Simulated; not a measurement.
# Tl2Na2, PBE: a self-consistent calculation at fixed positions

Program: an electronic-structure code (development build), plane waves with its own PAW datasets. The cell matches entry 1522845 of the Crystallography Open Database, at 1.013 times its volume per atom.

## Input

Lengths are in Å, energies in eV and positions fractional. Keys for the starting density, mixing and convergence are left out.

```yaml
crystal:
  lattice:
    - [0.0, 3.747126, 3.747126]
    - [3.747126, 0.0, 3.747126]
    - [3.747126, 3.747126, 0.0]
  atoms:
    - { symbol: Tl, position: [0.5, 0.5, 0.5] }
    - { symbol: Tl, position: [0.75, 0.75, 0.75] }
    - { symbol: Na, position: [0.0, 0.0, 0.0] }
    - { symbol: Na, position: [0.25, 0.25, 0.25] }
kpoints:
  mp_grid: { grid: [4, 4, 4], shift: [0.0, 0.0, 0.0] }
magnetization:
  spin_polarized: false
scf:
  occupations: { method: fermi_dirac }
  lower_state_search: "off"
hamiltonian:
  pseudopotentials: { kind: paw }
  xc: pbe
basis:
  ecutwfc: 420
```

## Result

- Free energy: -25861.4388 eV per cell, -6465.3597 eV per atom (its zero depends on the PAW datasets)
- Energy extrapolated to zero smearing: -25861.4054 eV per cell
- Valence electrons: 44
- k-points at the start of the run: 8
- Spin: not polarised

Electrons near each atom are the smooth valence density's integral over a sphere (radii in Å: Tl 1.40, Na 1.40). The spheres may overlap, only waves up to 11 Å⁻¹ are summed, and the values aren't ionic charges.

| Atom | Electrons |
|---|---|
| Tl 1 | 11.30 |
| Tl 2 | 11.30 |
| Na 3 | 8.27 |
| Na 4 | 8.27 |

Long-wave Fourier components of the smooth valence density, as its integral over the cell times exp(-iG·r), in electrons:

| h k l | d, Å | Re | Im |
|---|---|---|---|
| 0 0 1 | 4.327 | -1.91 | 1.91 |
| 0 1 0 | 4.327 | -1.91 | 1.91 |
| 1 0 0 | 4.327 | -1.91 | 1.91 |
| 1 1 1 | 4.327 | -1.91 | -1.91 |
| 0 1 -1 | 2.650 | 24.4 | 0.00 |
| 1 0 -1 | 2.650 | 24.4 | 0.00 |
| 1 1 2 | 2.650 | 24.4 | 0.00 |
| 1 2 1 | 2.650 | 24.4 | 0.00 |
| 1 -1 0 | 2.650 | 24.4 | 0.00 |
| 2 1 1 | 2.650 | 24.4 | 0.00 |
| 0 1 2 | 2.260 | 1.11 | 1.11 |
| 0 2 1 | 2.260 | 1.11 | 1.11 |
| 1 0 2 | 2.260 | 1.11 | 1.11 |
| 1 1 -1 | 2.260 | 1.11 | -1.11 |

This state isn't known to be the ground state.
